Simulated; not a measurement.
# CuCoP2O6, PBE +U: a self-consistent calculation at fixed positions

Program: an electronic-structure code (development build), plane waves with its own PAW datasets. The cell is a crystal's, with a point defect. It was generated, and needn't be a real material.

## Input

Lengths are in Å, energies in eV and positions fractional. Keys for the starting density, mixing and convergence are left out.

```yaml
crystal:
  lattice:
    - [1.57145, -4.072231, 0.056928]
    - [2.741795, 2.120176, 4.171996]
    - [-2.541688, -2.15917, 4.080627]
  atoms:
    - { symbol: Cu, position: [0.688873, 0.908072, 0.522065] }
    - { symbol: Co, position: [0.721803, 0.28044, 0.927181] }
    - { symbol: P, position: [0.332073, 0.394334, 0.396866] }
    - { symbol: P, position: [0.097335, 0.798485, 0.007331] }
    - { symbol: O, position: [0.060742, 0.240535, 0.570142] }
    - { symbol: O, position: [0.441956, 0.230292, 0.262303] }
    - { symbol: O, position: [0.575336, 0.543095, 0.559041] }
    - { symbol: O, position: [0.238165, 0.521943, 0.162918] }
    - { symbol: O, position: [0.455814, 0.01509, 0.806073] }
    - { symbol: O, position: [0.928867, 0.955378, 0.14894] }
kpoints:
  mp_grid: { grid: [4, 4, 4], shift: [0.0, 0.0, 0.5] }
magnetization:
  spin_polarized: true
scf:
  occupations: { method: fermi_dirac }
hamiltonian:
  pseudopotentials: { kind: paw }
  xc: pbe
  hubbard:
    projectors: all-electron-ortho-atomic
    sites: [{ species: Cu, l: d, u_eff: 3.89 }]
basis:
  ecutwfc: 420
```

## Result

- Free energy: -16658.9631 eV per cell, -1665.8963 eV per atom (its zero depends on the PAW datasets)
- Energy extrapolated to zero smearing: -16658.9023 eV per cell
- Valence electrons: 82
- k-points at the start of the run: 32
- Spin: collinear
- Total spin moment of the cell: about 3.8 μB

Electrons near each atom are the smooth valence density's integral over a sphere (radii in Å: Cu 1.40, Co 1.39, P 1.39, O 0.95). The spheres may overlap, only waves up to 11 Å⁻¹ are summed, and the values aren't ionic charges. The spin moments are the program's own, from other spheres that don't overlap.

| Atom | Electrons | Spin moment, μB |
|---|---|---|
| Cu 1 | 18.90 | 0.49 |
| Co 2 | 16.39 | 2.31 |
| P 3 | 11.89 | 0.00 |
| P 4 | 6.98 | 0.01 |
| O 5 | 6.13 | 0.04 |
| O 6 | 6.22 | 0.07 |
| O 7 | 5.73 | 0.10 |
| O 8 | 6.01 | 0.02 |
| O 9 | 5.74 | 0.15 |
| O 10 | 6.00 | 0.05 |

Eigenvalues of the Hubbard occupation matrices (spin up; spin down):

- Cu 1 3d: 0.98 0.99 1.00 1.00 1.00; 0.52 0.98 0.99 0.99 1.00

Long-wave Fourier components of the smooth valence density, as its integral over the cell times exp(-iG·r), in electrons:

| h k l | d, Å | Re | Im |
|---|---|---|---|
| 0 1 0 | 5.188 | 10.8 | -12.0 |
| 0 0 1 | 4.994 | -5.30 | 1.91 |
| 1 0 0 | 4.151 | -12.2 | 19.3 |
| 0 1 1 | 4.123 | -4.35 | -7.62 |
| 1 0 1 | 3.701 | -4.17 | -8.71 |
| 1 -1 0 | 3.667 | -0.71 | 11.6 |
| 0 1 -1 | 3.233 | -9.74 | -16.3 |
| 1 -1 1 | 3.046 | -19.7 | -31.7 |
| 1 1 1 | 2.981 | 36.9 | 1.37 |
| 1 1 0 | 2.936 | 0.20 | 13.8 |
| 1 -1 -1 | 2.873 | -19.8 | -9.34 |
| 1 0 -1 | 2.849 | 16.8 | 0.29 |
| 0 2 0 | 2.594 | 0.70 | 15.1 |
| 0 2 1 | 2.566 | -11.2 | -8.84 |

This state isn't known to be the ground state.
